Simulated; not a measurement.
# SnAuMg, a composed functional: a self-consistent calculation at fixed positions

Program: an electronic-structure code (development build), plane waves with its own PAW datasets. The cell is a slab in vacuum. It was generated, and needn't be a real material.

## Input

Lengths are in Å, energies in eV and positions fractional. Keys for the starting density, mixing and convergence are left out.

```yaml
crystal:
  lattice:
    - [4.567931, 0.0, 0.0]
    - [-0.023188, 4.564478, 0.0]
    - [0.0, 0.0, 18.78875423]
  atoms:
    - { symbol: Sn, position: [0.125417, 0.14259, 0.45239828] }
    - { symbol: Au, position: [0.571985, 0.157683, 0.54760173] }
    - { symbol: Mg, position: [0.645853, 0.590427, 0.46922053] }
kpoints:
  mp_grid: { grid: [4, 4, 1], shift: [0.5, 0.5, 0.0] }
magnetization:
  spin_polarized: false
scf:
  occupations: { method: fermi_dirac }
  lower_state_search: "off"
hamiltonian:
  pseudopotentials: { kind: paw }
  xc:
    exchange: { pbe: { weight: 1.0, kappa: 1.047, mu: 0.1847 } }
    correlation: { pbe: { weight: 1.0, beta: 0.0805 } }
efield:
  axis: 3
  dipole_correction: true
  amplitude: 0.116
basis:
  ecutwfc: 420
```

## Result

- Free energy: -20999.3613 eV per cell, -6999.7871 eV per atom (its zero depends on the PAW datasets)
- Energy extrapolated to zero smearing: -20999.3262 eV per cell
- Valence electrons: 43
- k-points at the start of the run: 8
- Spin: not polarised

Electrons near each atom are the smooth valence density's integral over a sphere (radii in Å: Sn 1.40, Au 1.40, Mg 1.40). The spheres may overlap, only waves up to 11 Å⁻¹ are summed, and the values aren't ionic charges.

| Atom | Electrons |
|---|---|
| Sn 1 | 12.11 |
| Au 2 | 17.79 |
| Mg 3 | 8.85 |

Long-wave Fourier components of the smooth valence density, as its integral over the cell times exp(-iG·r), in electrons:

| h k l | d, Å | Re | Im |
|---|---|---|---|
| 0 0 1 | 18.789 | -40.7 | -0.43 |
| 0 0 2 | 9.394 | 34.4 | 0.79 |
| 0 0 3 | 6.263 | -25.5 | -1.13 |
| 0 0 4 | 4.697 | 15.6 | 1.55 |
| 1 0 0 | 4.568 | -11.1 | 5.50 |
| 0 1 0 | 4.564 | 8.10 | -16.8 |
| 1 0 1 | 4.439 | 7.77 | -10.6 |
| 1 0 -1 | 4.439 | 13.5 | -0.21 |
| 0 1 1 | 4.436 | -5.34 | 17.5 |
| 0 1 -1 | 4.436 | -9.53 | 13.9 |
| 1 0 2 | 4.108 | -4.16 | 14.6 |
| 1 0 -2 | 4.108 | -14.6 | -4.36 |
| 0 1 2 | 4.106 | 1.65 | -16.1 |
| 0 1 -2 | 4.106 | 9.55 | -9.30 |

This state isn't known to be the ground state.
